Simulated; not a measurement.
# Fe4Rh4As4, a composed functional: a self-consistent calculation at fixed positions

Program: an electronic-structure code (development build), plane waves with its own PAW datasets. The cell is a known structure type with other elements put in, at an estimated volume. It was generated, and needn't be a real material.

## Input

Lengths are in Å, energies in eV and positions fractional. Keys for the starting density, mixing and convergence are left out.

```yaml
crystal:
  lattice:
    - [5.889617, 0.0, 0.0]
    - [0.0, 3.728034, 0.0]
    - [0.0, 0.0, 6.995289]
  atoms:
    - { symbol: Fe, position: [0.86, 0.25, 0.06] }
    - { symbol: Fe, position: [0.64, 0.75, 0.56] }
    - { symbol: Fe, position: [0.36, 0.25, 0.44] }
    - { symbol: Fe, position: [0.14, 0.75, 0.94] }
    - { symbol: Rh, position: [0.97, 0.25, 0.677] }
    - { symbol: Rh, position: [0.53, 0.75, 0.177] }
    - { symbol: Rh, position: [0.47, 0.25, 0.823] }
    - { symbol: Rh, position: [0.03, 0.75, 0.323] }
    - { symbol: As, position: [0.247, 0.25, 0.121] }
    - { symbol: As, position: [0.253, 0.75, 0.621] }
    - { symbol: As, position: [0.747, 0.25, 0.379] }
    - { symbol: As, position: [0.753, 0.75, 0.879] }
kpoints:
  mp_grid: { grid: [3, 5, 3], shift: [0.0, 0.5, 0.0] }
magnetization:
  spin_polarized: false
scf:
  occupations: { method: cold, width: 0.0699 }
  lower_state_search: "off"
hamiltonian:
  pseudopotentials: { kind: paw }
  xc: { exchange: pbe, correlation: lyp }
basis:
  ecutwfc: 420
```

## Result

- Free energy: -62947.5566 eV per cell, -5245.6297 eV per atom (its zero depends on the PAW datasets)
- Energy extrapolated to zero smearing: -62947.5561 eV per cell
- Valence electrons: 192
- k-points at the start of the run: 12
- Spin: not polarised

Electrons near each atom are the smooth valence density's integral over a sphere (radii in Å: Fe 1.40, Rh 1.40, As 1.40). The spheres may overlap, only waves up to 11 Å⁻¹ are summed, and the values aren't ionic charges.

| Atom | Electrons |
|---|---|
| Fe 1 | 16.29 |
| Fe 2 | 16.29 |
| Fe 3 | 16.29 |
| Fe 4 | 16.29 |
| Rh 5 | 16.45 |
| Rh 6 | 16.45 |
| Rh 7 | 16.45 |
| Rh 8 | 16.45 |
| As 9 | 14.82 |
| As 10 | 14.82 |
| As 11 | 14.82 |
| As 12 | 14.82 |

Long-wave Fourier components of the smooth valence density, as the integral over the cell of the density times exp(-iG·r), in electrons:

| h k l | d, Å | Re | Im |
|---|---|---|---|
| 1 0 1 | 4.505 | 9.26 | 0.00 |
| 1 0 -1 | 4.505 | 9.26 | 0.00 |
| 0 0 2 | 3.498 | 9.36 | 0.00 |
| 0 1 1 | 3.290 | -5.81 | 0.00 |
| 0 1 -1 | 3.290 | 5.81 | 0.00 |
| 1 0 2 | 3.007 | -9.45 | 0.00 |
| 1 0 -2 | 3.007 | 9.45 | 0.00 |
| 2 0 0 | 2.945 | -8.74 | 0.00 |
| 1 1 1 | 2.872 | 0.39 | 0.00 |
| 1 1 -1 | 2.872 | 0.39 | 0.00 |
| 1 -1 1 | 2.872 | -0.39 | 0.00 |
| 1 -1 -1 | 2.872 | -0.39 | 0.00 |
| 2 0 1 | 2.714 | 1.70 | 0.00 |
| 2 0 -1 | 2.714 | -1.70 | 0.00 |

This state isn't known to be the ground state. Spin polarisation was switched off, and a magnetic state may lie much lower.
